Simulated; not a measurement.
# Br6HfCs2, r2SCAN: a self-consistent calculation at fixed positions

Program: an electronic-structure code (development build), plane waves with its own PAW datasets. The cell is a known structure type with other elements put in, at an estimated volume. It was generated, and needn't be a real material.

## Input

Lengths are in Å, energies in eV and positions fractional. Keys for the starting density, mixing and convergence are left out.

```yaml
crystal:
  lattice:
    - [0.0, 5.473977, 5.473977]
    - [5.473977, 0.0, 5.473977]
    - [5.473977, 5.473977, 0.0]
  atoms:
    - { symbol: Br, position: [0.7563, 0.2437, 0.2437] }
    - { symbol: Br, position: [0.2437, 0.7563, 0.2437] }
    - { symbol: Br, position: [0.2437, 0.7563, 0.7563] }
    - { symbol: Br, position: [0.7563, 0.2437, 0.7563] }
    - { symbol: Br, position: [0.2437, 0.2437, 0.7563] }
    - { symbol: Br, position: [0.7563, 0.7563, 0.2437] }
    - { symbol: Hf, position: [0.0, 0.0, 0.0] }
    - { symbol: Cs, position: [0.25, 0.25, 0.25] }
    - { symbol: Cs, position: [0.75, 0.75, 0.75] }
kpoints:
  mp_grid: { grid: [3, 3, 3], shift: [0.0, 0.0, 0.0] }
magnetization:
  spin_polarized: false
scf:
  occupations: { method: fermi_dirac }
  lower_state_search: "off"
hamiltonian:
  pseudopotentials: { kind: paw }
  xc: r2scan
basis:
  ecutwfc: 500
```

## Result

- Free energy: -43879.3091 eV per cell, -4875.4788 eV per atom (its zero depends on the PAW datasets)
- Energy extrapolated to zero smearing: -43879.3091 eV per cell
- Valence electrons: 86
- k-points at the start of the run: 4
- Spin: not polarised

Electrons near each atom are the smooth valence density's integral over a sphere (radii in Å: Br 1.40, Hf 1.40, Cs 1.40). The spheres may overlap, only waves up to 11 Å⁻¹ are summed, and the values aren't ionic charges.

| Atom | Electrons |
|---|---|
| Br 1 | 6.12 |
| Br 2 | 6.12 |
| Br 3 | 6.12 |
| Br 4 | 6.12 |
| Br 5 | 6.12 |
| Br 6 | 6.12 |
| Hf 7 | 23.68 |
| Cs 8 | 6.67 |
| Cs 9 | 6.67 |

Long-wave Fourier components of the smooth valence density, as its integral over the cell times exp(-iG·r), in electrons:

| h k l | d, Å | Re | Im |
|---|---|---|---|
| 0 0 1 | 6.321 | 24.5 | 0.00 |
| 0 1 0 | 6.321 | 24.5 | 0.00 |
| 1 0 0 | 6.321 | 24.5 | 0.00 |
| 1 1 1 | 6.321 | 24.5 | 0.00 |
| 0 1 1 | 5.474 | 20.9 | 0.00 |
| 1 0 1 | 5.474 | 20.9 | 0.00 |
| 1 1 0 | 5.474 | 20.9 | 0.00 |
| 0 1 -1 | 3.871 | 20.3 | 0.00 |
| 1 0 -1 | 3.871 | 20.3 | 0.00 |
| 1 1 2 | 3.871 | 20.3 | 0.00 |
| 1 -1 0 | 3.871 | 20.3 | 0.00 |
| 1 2 1 | 3.871 | 20.3 | 0.00 |
| 2 1 1 | 3.871 | 20.3 | 0.00 |
| 0 1 2 | 3.301 | 17.9 | 0.00 |

This state isn't known to be the ground state.
